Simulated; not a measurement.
# B3La3Pt6, r2SCAN: a self-consistent calculation at fixed positions

Program: an electronic-structure code (development build), plane waves with its own PAW datasets. The cell is strained, with displaced atoms. It was generated, and needn't be a real material.

## Input

Lengths are in Å, energies in eV and positions fractional. Keys for the starting density, mixing and convergence are left out.

```yaml
crystal:
  lattice:
    - [5.611337, -0.032967, 0.025377]
    - [-2.834219, 4.942861, 0.053035]
    - [0.036294, 0.108539, 7.999349]
  atoms:
    - { symbol: B, position: [0.494731, 0.002512, 0.498115] }
    - { symbol: B, position: [0.503679, 0.495107, 0.818795] }
    - { symbol: B, position: [0.977627, 0.495315, 0.165639] }
    - { symbol: La, position: [0.503125, 0.990992, 0.998133] }
    - { symbol: La, position: [0.50768, 0.500454, 0.335881] }
    - { symbol: La, position: [0.98188, 0.49833, 0.657216] }
    - { symbol: Pt, position: [0.146106, 0.295455, 0.997544] }
    - { symbol: Pt, position: [0.830384, 0.143035, 0.327788] }
    - { symbol: Pt, position: [0.702014, 0.858697, 0.666125] }
    - { symbol: Pt, position: [0.842838, 0.684836, 0.000297] }
    - { symbol: Pt, position: [0.142312, 0.851645, 0.330833] }
    - { symbol: Pt, position: [0.283488, 0.152976, 0.66916] }
kpoints:
  mp_grid: { grid: [4, 4, 3], shift: [0.5, 0.0, 0.5] }
magnetization:
  spin_polarized: false
scf:
  occupations: { method: fermi_dirac, width: 0.0463 }
  lower_state_search: "off"
hamiltonian:
  pseudopotentials: { kind: paw }
  xc: r2scan
basis:
  ecutwfc: 500
```

## Result

- Free energy: -94496.0053 eV per cell, -7874.6671 eV per atom (its zero depends on the PAW datasets)
- Energy extrapolated to zero smearing: -94495.9933 eV per cell
- Valence electrons: 150
- k-points at the start of the run: 24
- Spin: not polarised

Electrons near each atom are the smooth valence density's integral over a sphere (radii in Å: B 1.15, La 1.40, Pt 1.40). The spheres may overlap, only waves up to 11 Å⁻¹ are summed, and the values aren't ionic charges.

| Atom | Electrons |
|---|---|
| B 1 | 2.94 |
| B 2 | 2.95 |
| B 3 | 2.97 |
| La 4 | 8.18 |
| La 5 | 8.19 |
| La 6 | 8.19 |
| Pt 7 | 17.05 |
| Pt 8 | 17.17 |
| Pt 9 | 17.16 |
| Pt 10 | 17.15 |
| Pt 11 | 17.10 |
| Pt 12 | 17.13 |

Long-wave Fourier components of the smooth valence density, as the integral over the cell of the density times exp(-iG·r), in electrons:

| h k l | d, Å | Re | Im |
|---|---|---|---|
| 0 0 1 | 7.997 | 0.12 | -0.10 |
| 0 1 0 | 4.925 | 16.3 | -0.81 |
| 1 -1 0 | 4.900 | 16.3 | -0.61 |
| 1 0 0 | 4.851 | 16.5 | 3.24 |
| 0 1 1 | 4.245 | -15.6 | -0.74 |
| 1 -1 -1 | 4.188 | 8.88 | -15.5 |
| 1 0 1 | 4.187 | 9.59 | -12.6 |
| 1 -1 1 | 4.168 | 5.75 | 15.8 |
| 0 1 -1 | 4.144 | -17.7 | -0.15 |
| 1 0 -1 | 4.109 | 6.12 | 12.3 |
| 0 0 2 | 3.998 | -0.91 | -0.45 |
| 0 1 2 | 3.146 | -11.5 | 0.76 |
| 1 0 2 | 3.118 | 4.18 | 5.32 |
| 1 -1 -2 | 3.106 | 2.27 | 8.00 |

This state isn't known to be the ground state.
